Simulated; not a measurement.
# TlMg2Sm, PBE: a self-consistent calculation at fixed positions

Program: an electronic-structure code (development build), plane waves with its own PAW datasets. The cell is a known structure type with other elements put in, then strained and with its atoms displaced. It was generated, and needn't be a real material.

## Input

Lengths are in Å, energies in eV and positions fractional. Keys for the starting density, mixing and convergence are left out.

```yaml
crystal:
  lattice:
    - [0.039457, 3.660013, 3.705906]
    - [3.740414, 0.019177, 3.726186]
    - [3.759909, 3.699788, -0.000318]
  atoms:
    - { symbol: Tl, position: [0.972291, 0.042094, 0.029755] }
    - { symbol: Mg, position: [0.241543, 0.216538, 0.235339] }
    - { symbol: Mg, position: [0.774633, 0.694671, 0.800478] }
    - { symbol: Sm, position: [0.482693, 0.502735, 0.539206] }
kpoints:
  mp_grid: { grid: [4, 4, 4], shift: [0.5, 0.0, 0.0] }
magnetization:
  spin_polarized: false
scf:
  occupations: { method: fermi_dirac }
  lower_state_search: "off"
hamiltonian:
  pseudopotentials: { kind: paw }
  xc: pbe
basis:
  ecutwfc: 420
```

## Result

- Free energy: -23531.7501 eV per cell, -5882.9375 eV per atom (its zero depends on the PAW datasets)
- Energy extrapolated to zero smearing: -23531.3253 eV per cell
- Valence electrons: 49
- k-points at the start of the run: 32
- Spin: not polarised

Electrons near each atom are the smooth valence density's integral over a sphere (radii in Å: Tl 1.40, Mg 1.40, Sm 1.40). The spheres may overlap, only waves up to 11 Å⁻¹ are summed, and the values aren't ionic charges.

| Atom | Electrons |
|---|---|
| Tl 1 | 11.35 |
| Mg 2 | 8.97 |
| Mg 3 | 8.96 |
| Sm 4 | 13.77 |

Long-wave Fourier components of the smooth valence density, as its integral over the cell times exp(-iG·r), in electrons:

| h k l | d, Å | Re | Im |
|---|---|---|---|
| 0 0 1 | 4.302 | 1.47 | 0.68 |
| 1 1 1 | 4.301 | -6.13 | -1.24 |
| 0 1 0 | 4.271 | -3.42 | -2.54 |
| 1 0 0 | 4.240 | -0.36 | 0.28 |
| 0 1 1 | 3.730 | 2.50 | -8.97 |
| 1 1 0 | 3.716 | 3.65 | -3.30 |
| 1 0 1 | 3.670 | 4.04 | 0.87 |
| 1 2 1 | 2.640 | 24.6 | 0.69 |
| 1 1 2 | 2.637 | 24.2 | -5.56 |
| 1 0 -1 | 2.626 | 25.7 | 5.49 |
| 0 1 -1 | 2.619 | 24.9 | 6.12 |
| 2 1 1 | 2.604 | 25.6 | -0.13 |
| 1 -1 0 | 2.595 | 24.9 | -0.83 |
| 1 2 2 | 2.257 | 2.05 | 0.73 |

This state isn't known to be the ground state.
